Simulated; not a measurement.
# Sm2Cd4, LDA with spin-orbit coupling: a self-consistent calculation at fixed positions

Program: an electronic-structure code (development build), plane waves with its own PAW datasets. The cell is a known structure type with other elements put in, at an estimated volume. It was generated, and needn't be a real material.

## Input

Lengths are in Å, energies in eV and positions fractional. Keys for the starting density, mixing and convergence are left out.

```yaml
crystal:
  lattice:
    - [2.477809, 4.291686, 3.485603]
    - [-2.477809, 4.291686, 0.0]
    - [2.477809, 4.291686, -3.485603]
  atoms:
    - { symbol: Sm, position: [0.0, 0.0, 0.0], spin: 5, spin_axis: [0.40897, 0.70835, 0.57531] }
    - { symbol: Sm, position: [0.5, 0.0, 0.5], spin: 5, spin_axis: [0.40897, 0.70835, 0.57531] }
    - { symbol: Cd, position: [0.41665, 0.3334, 0.91665] }
    - { symbol: Cd, position: [0.91665, 0.3334, 0.41665] }
    - { symbol: Cd, position: [0.0833, 0.6667, 0.5833] }
    - { symbol: Cd, position: [0.5833, 0.6667, 0.0833] }
kpoints:
  mp_grid: { grid: [4, 4, 4], shift: [0.5, 0.0, 0.5] }
magnetization:
  noncollinear: true
  spin_orbit: true
scf:
  occupations: { method: fermi_dirac }
hamiltonian:
  pseudopotentials: { kind: paw_fr }
  xc: lda
basis:
  ecutwfc: 420
```

## Result

- Free energy: -48597.7035 eV per cell, -8099.6173 eV per atom (its zero depends on the PAW datasets)
- Energy extrapolated to zero smearing: -48597.4285 eV per cell
- Valence electrons: 112
- k-points at the start of the run: 64
- Spin: spinor wavefunctions
- Total spin moment of the cell: about (0.0, 0.0, 11.7) μB

Electrons near each atom are the smooth valence density's integral over a sphere (radii in Å: Sm 1.40, Cd 1.40). The spheres may overlap, only waves up to 11 Å⁻¹ are summed, and the values aren't ionic charges. The spin moments are the program's own, under a smooth weight round each atom that overlaps its neighbours', so an atom can show some of a neighbour's spin and they needn't add up to the total.

| Atom | Electrons | Spin moment (x, y, z), μB |
|---|---|---|
| Sm 1 | 13.76 | 0.01, 0.00, 5.28 |
| Sm 2 | 13.76 | 0.01, 0.00, 5.28 |
| Cd 3 | 18.86 | 0.00, 0.00, 0.01 |
| Cd 4 | 18.86 | 0.00, 0.00, 0.01 |
| Cd 5 | 18.86 | 0.00, 0.00, 0.01 |
| Cd 6 | 18.86 | 0.00, 0.00, 0.01 |

Long-wave Fourier components of the smooth valence density, as its integral over the cell times exp(-iG·r), in electrons:

| h k l | d, Å | Re | Im |
|---|---|---|---|
| 0 1 0 | 4.292 | -9.61 | 0.01 |
| 1 0 1 | 4.292 | -9.61 | -0.01 |
| 1 1 1 | 4.292 | -9.60 | 0.00 |
| 1 0 -1 | 3.486 | -39.2 | 0.00 |
| 0 0 2 | 2.706 | 40.6 | 0.01 |
| 1 1 -1 | 2.706 | 40.6 | -0.01 |
| 1 -1 -1 | 2.706 | 40.6 | 0.01 |
| 2 0 0 | 2.706 | 40.6 | 0.01 |
| 0 1 2 | 2.706 | 40.6 | 0.00 |
| 2 1 0 | 2.706 | 40.6 | 0.00 |
| 1 -1 1 | 2.478 | 60.2 | 0.03 |
| 2 1 2 | 2.478 | 60.2 | 0.01 |
| 1 2 1 | 2.478 | 60.2 | -0.01 |
| 0 2 0 | 2.146 | -8.16 | 0.01 |

This state isn't known to be the ground state. An open f shell has many self-consistent states, and a run often ends in a higher one.
